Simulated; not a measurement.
# TlHg, HSE06: a self-consistent calculation at fixed positions

Program: an electronic-structure code (development build), plane waves with its own PAW datasets. The cell matches entry 1523183 of the Crystallography Open Database, at 0.978 times its volume per atom.

## Input

Lengths are in Å, energies in eV and positions fractional. Keys for the starting density, mixing and convergence are left out.

```yaml
crystal:
  lattice:
    - [3.687202, 0.0, 0.0]
    - [0.0, 3.687202, 0.0]
    - [0.0, 0.0, 3.687202]
  atoms:
    - { symbol: Tl, position: [0.5, 0.5, 0.5] }
    - { symbol: Hg, position: [0.0, 0.0, 0.0] }
kpoints:
  mp_grid: { grid: [3, 3, 3], shift: [0, 0, 0] }
magnetization:
  spin_polarized: false
scf:
  occupations: { method: fermi_dirac }
hamiltonian:
  pseudopotentials: { kind: paw }
  xc: hse06
basis:
  ecutwfc: 420
```

## Result

The hybrid ran on the mesh above. Its free energy and density were then corrected to a 5×5×5 mesh, by adding the change that a PBE run showed between the two meshes.

- Free energy: -25264.2234 eV per cell, -12632.1117 eV per atom (its zero depends on the PAW datasets)
- Valence electrons: 33
- k-points at the start of the run: 4
- Spin: not polarised

Electrons near each atom are the smooth valence density's integral over a sphere (radii in Å: Tl 1.40, Hg 1.40). The spheres may overlap, only waves up to 11 Å⁻¹ are summed, and the values aren't ionic charges.

| Atom | Electrons |
|---|---|
| Tl 1 | 11.26 |
| Hg 2 | 18.58 |

Long-wave Fourier components of the smooth valence density, as its integral over the cell times exp(-iG·r), in electrons:

| h k l | d, Å | Re | Im |
|---|---|---|---|
| 0 0 1 | 3.687 | 6.13 | 0.00 |
| 0 1 0 | 3.687 | 6.13 | 0.00 |
| 1 0 0 | 3.687 | 6.13 | 0.00 |
| 0 1 1 | 2.607 | 16.8 | 0.00 |
| 0 1 -1 | 2.607 | 16.8 | 0.00 |
| 1 0 1 | 2.607 | 16.8 | 0.00 |
| 1 0 -1 | 2.607 | 16.8 | 0.00 |
| 1 1 0 | 2.607 | 16.8 | 0.00 |
| 1 -1 0 | 2.607 | 16.8 | 0.00 |
| 1 1 1 | 2.129 | 4.25 | 0.00 |
| 1 1 -1 | 2.129 | 4.25 | 0.00 |
| 1 -1 1 | 2.129 | 4.25 | 0.00 |
| 1 -1 -1 | 2.129 | 4.25 | 0.00 |
| 0 0 2 | 1.844 | 10.0 | 0.00 |

This state isn't known to be the ground state.
